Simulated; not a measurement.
# CdGe2Te4, a composed functional: a self-consistent calculation at fixed positions

Program: an electronic-structure code (development build), plane waves with its own PAW datasets. The cell is a known structure type with other elements put in, then strained and with its atoms displaced. It was generated, and needn't be a real material.

## Input

Lengths are in Å, energies in eV and positions fractional. Keys for the starting density, mixing and convergence are left out.

```yaml
crystal:
  lattice:
    - [-0.172495, 5.8762, 0.223793]
    - [5.946929, -0.172495, -0.229665]
    - [3.116715, 2.628221, -6.386049]
  atoms:
    - { symbol: Cd, position: [0.94672, 0.901067, 0.017578] }
    - { symbol: Ge, position: [0.537029, 0.539699, 0.945472] }
    - { symbol: Ge, position: [0.806489, 0.286301, 0.524217] }
    - { symbol: Te, position: [0.3363, 0.34093, 0.767999] }
    - { symbol: Te, position: [0.569102, 0.062768, 0.306997] }
    - { symbol: Te, position: [0.849128, 0.863108, 0.727987] }
    - { symbol: Te, position: [0.122431, 0.652094, 0.267467] }
kpoints:
  mp_grid: { grid: [4, 4, 3], shift: [0.0, 0.5, 0.5] }
magnetization:
  spin_polarized: false
scf:
  occupations: { method: fermi_dirac }
  lower_state_search: "off"
hamiltonian:
  pseudopotentials: { kind: paw }
  xc: { exchange: r2scan, correlation: pbe }
basis:
  ecutwfc: 500
```

## Result

- Free energy: -44845.9820 eV per cell, -6406.5689 eV per atom (its zero depends on the PAW datasets)
- Energy extrapolated to zero smearing: -44845.9147 eV per cell
- Valence electrons: 112
- k-points at the start of the run: 24
- Spin: not polarised

Electrons near each atom are the smooth valence density's integral over a sphere (radii in Å: Cd 1.40, Ge 1.40, Te 1.40). The spheres may overlap, only waves up to 11 Å⁻¹ are summed, and the values aren't ionic charges.

| Atom | Electrons |
|---|---|
| Cd 1 | 18.98 |
| Ge 2 | 13.08 |
| Ge 3 | 13.01 |
| Te 4 | 14.11 |
| Te 5 | 13.97 |
| Te 6 | 14.56 |
| Te 7 | 14.31 |

Long-wave Fourier components of the smooth valence density, as its integral over the cell times exp(-iG·r), in electrons:

| h k l | d, Å | Re | Im |
|---|---|---|---|
| 0 0 1 | 6.357 | 10.5 | 4.75 |
| 0 1 1 | 5.526 | 9.23 | 14.1 |
| 1 0 0 | 5.468 | 7.09 | 15.6 |
| 0 1 0 | 5.232 | 5.54 | 5.77 |
| 1 0 1 | 5.185 | -2.91 | -9.04 |
| 1 -1 0 | 4.285 | 15.6 | -3.32 |
| 1 1 1 | 4.058 | 13.4 | 10.8 |
| 1 -1 -1 | 3.735 | 43.5 | -48.8 |
| 0 1 2 | 3.570 | 1.37 | -10.0 |
| 1 0 -1 | 3.554 | 6.28 | -3.15 |
| 1 1 2 | 3.421 | 31.4 | -35.6 |
| 1 1 0 | 3.420 | 13.6 | 39.0 |
| 1 -1 1 | 3.396 | 34.6 | 35.5 |
| 0 1 -1 | 3.337 | -6.61 | 25.6 |

This state isn't known to be the ground state.
